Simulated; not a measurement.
# Li2Rh2F12, PBE: a self-consistent calculation at fixed positions

Program: an electronic-structure code (development build), plane waves with its own PAW datasets. The cell is strained, with displaced atoms. It was generated, and needn't be a real material.

## Input

Lengths are in Å, energies in eV and positions fractional. Keys for the starting density, mixing and convergence are left out.

```yaml
crystal:
  lattice:
    - [5.263115, 2.898962, -4.75028]
    - [-2.577137, 4.253648, -0.000344]
    - [2.631612, 1.448976, 4.750017]
  atoms:
    - { symbol: Li, position: [0.009164, 0.504173, 0.499719] }
    - { symbol: Li, position: [0.494601, 0.974917, 0.011409] }
    - { symbol: Rh, position: [0.99183, 0.014401, 0.014545] }
    - { symbol: Rh, position: [0.506496, 0.51284, 0.516613] }
    - { symbol: F, position: [0.222447, 0.137413, 0.009795] }
    - { symbol: F, position: [0.720748, 0.6243, 0.500125] }
    - { symbol: F, position: [0.44596, 0.675156, 0.191964] }
    - { symbol: F, position: [0.955016, 0.190858, 0.688145] }
    - { symbol: F, position: [0.056129, 0.69948, 0.80946] }
    - { symbol: F, position: [0.547974, 0.166129, 0.337321] }
    - { symbol: F, position: [0.243895, 0.364276, 0.486093] }
    - { symbol: F, position: [0.773697, 0.865581, 0.985258] }
    - { symbol: F, position: [0.078484, 0.818338, 0.328997] }
    - { symbol: F, position: [0.564131, 0.323762, 0.784066] }
    - { symbol: F, position: [0.426656, 0.794822, 0.682518] }
    - { symbol: F, position: [0.942176, 0.311141, 0.198252] }
kpoints:
  mp_grid: { grid: [3, 4, 3], shift: [0.0, 0.5, 0.0] }
magnetization:
  spin_polarized: false
scf:
  occupations: { method: fermi_dirac }
  lower_state_search: "off"
hamiltonian:
  pseudopotentials: { kind: paw }
  xc: pbe
basis:
  ecutwfc: 420
```

## Result

- Free energy: -22909.3260 eV per cell, -1431.8329 eV per atom (its zero depends on the PAW datasets)
- Energy extrapolated to zero smearing: -22909.0061 eV per cell
- Valence electrons: 124
- k-points at the start of the run: 18
- Spin: not polarised

Electrons near each atom are the smooth valence density's integral over a sphere (radii in Å: Li 1.40, Rh 1.40, F 0.96). The spheres may overlap, only waves up to 11 Å⁻¹ are summed, and the values aren't ionic charges.

| Atom | Electrons |
|---|---|
| Li 1 | 3.59 |
| Li 2 | 3.10 |
| Rh 3 | 16.87 |
| Rh 4 | 17.24 |
| F 5 | 6.65 |
| F 6 | 6.75 |
| F 7 | 6.63 |
| F 8 | 6.60 |
| F 9 | 6.61 |
| F 10 | 6.62 |
| F 11 | 6.59 |
| F 12 | 6.71 |
| F 13 | 6.58 |
| F 14 | 6.70 |
| F 15 | 6.69 |
| F 16 | 6.68 |

Long-wave Fourier components of the smooth valence density, as the integral over the cell of the density times exp(-iG·r), in electrons:

| h k l | d, Å | Re | Im |
|---|---|---|---|
| 1 0 0 | 7.613 | 1.26 | -0.90 |
| 0 0 1 | 5.588 | -3.58 | 0.43 |
| 0 1 0 | 4.969 | -0.58 | 0.46 |
| 1 0 -1 | 4.750 | 28.3 | 2.75 |
| 1 0 1 | 4.293 | 23.5 | -0.74 |
| 1 -1 0 | 4.229 | 25.7 | 3.63 |
| 1 1 0 | 4.096 | 22.4 | -4.85 |
| 2 0 0 | 3.806 | 40.0 | -3.66 |
| 0 1 -1 | 3.762 | 37.6 | 2.41 |
| 0 1 1 | 3.667 | 34.7 | -3.45 |
| 1 1 -1 | 3.434 | 0.92 | -1.91 |
| 1 -1 -1 | 3.433 | 0.78 | 1.25 |
| 1 -1 1 | 3.314 | 3.89 | 3.17 |
| 2 0 -1 | 3.313 | -2.00 | 4.99 |

This state isn't known to be the ground state.
